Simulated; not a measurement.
# Cl6Cs2Mo, PBE +U: a self-consistent calculation at fixed positions

Program: an electronic-structure code (development build), plane waves with its own PAW datasets. The cell is a known structure type with other elements put in, at an estimated volume. It was generated, and needn't be a real material.

## Input

Lengths are in Å, energies in eV and positions fractional. Keys for the starting density, mixing and convergence are left out.

```yaml
crystal:
  lattice:
    - [0.0, 5.041439, 5.041439]
    - [5.041439, 0.0, 5.041439]
    - [5.041439, 5.041439, 0.0]
  atoms:
    - { symbol: Cl, position: [0.76, 0.24, 0.24] }
    - { symbol: Cl, position: [0.24, 0.76, 0.24] }
    - { symbol: Cl, position: [0.24, 0.76, 0.76] }
    - { symbol: Cl, position: [0.76, 0.24, 0.76] }
    - { symbol: Cl, position: [0.24, 0.24, 0.76] }
    - { symbol: Cl, position: [0.76, 0.76, 0.24] }
    - { symbol: Cs, position: [0.25, 0.25, 0.25] }
    - { symbol: Cs, position: [0.75, 0.75, 0.75] }
    - { symbol: Mo, position: [0.0, 0.0, 0.0] }
kpoints:
  mp_grid: { grid: [3, 3, 3], shift: [0.0, 0.0, 0.0] }
magnetization:
  spin_polarized: true
  magnetic_field: 7.3
scf:
  occupations: { method: fermi_dirac }
hamiltonian:
  pseudopotentials: { kind: paw }
  xc: pbe
  hubbard:
    projectors: all-electron-ortho-atomic
    sites: [{ species: Mo, l: d, u_eff: 1.09 }]
basis:
  ecutwfc: 420
```

## Result

- Free energy: -22786.5838 eV per cell, -2531.8426 eV per atom (its zero depends on the PAW datasets)
- Energy extrapolated to zero smearing: -22786.5039 eV per cell
- Valence electrons: 74
- k-points at the start of the run: 4
- Spin: collinear
- Total spin moment of the cell: about 2.0 μB

Electrons near each atom are the smooth valence density's integral over a sphere (radii in Å: Cl 1.28, Cs 1.40, Mo 1.40). The spheres may overlap, only waves up to 11 Å⁻¹ are summed, and the values aren't ionic charges. The spin moments are the program's own, from other spheres that don't overlap.

| Atom | Electrons | Spin moment, μB |
|---|---|---|
| Cl 1 | 6.23 | 0.00 |
| Cl 2 | 6.23 | 0.00 |
| Cl 3 | 6.23 | 0.00 |
| Cl 4 | 6.23 | 0.00 |
| Cl 5 | 6.23 | 0.00 |
| Cl 6 | 6.23 | 0.00 |
| Cs 7 | 6.70 | 0.00 |
| Cs 8 | 6.70 | 0.00 |
| Mo 9 | 12.46 | 1.44 |

Eigenvalues of the Hubbard occupation matrices (spin up; spin down):

- Mo 9 4d: 0.43 0.43 0.79 0.79 0.79; 0.19 0.19 0.19 0.38 0.38

Long-wave Fourier components of the smooth valence density, as its integral over the cell times exp(-iG·r), in electrons:

| h k l | d, Å | Re | Im |
|---|---|---|---|
| 0 0 1 | 5.821 | 13.7 | 0.00 |
| 0 1 0 | 5.821 | 13.7 | 0.00 |
| 1 0 0 | 5.821 | 13.7 | 0.00 |
| 1 1 1 | 5.821 | 13.7 | 0.00 |
| 0 1 1 | 5.041 | 10.3 | 0.00 |
| 1 0 1 | 5.041 | 10.3 | 0.00 |
| 1 1 0 | 5.041 | 10.3 | 0.00 |
| 1 2 1 | 3.565 | 8.31 | 0.00 |
| 2 1 1 | 3.565 | 8.31 | 0.00 |
| 0 1 -1 | 3.565 | 8.31 | 0.00 |
| 1 0 -1 | 3.565 | 8.31 | 0.00 |
| 1 1 2 | 3.565 | 8.31 | 0.00 |
| 1 -1 0 | 3.565 | 8.31 | 0.00 |
| 0 1 2 | 3.040 | 7.20 | 0.00 |

This state isn't known to be the ground state.
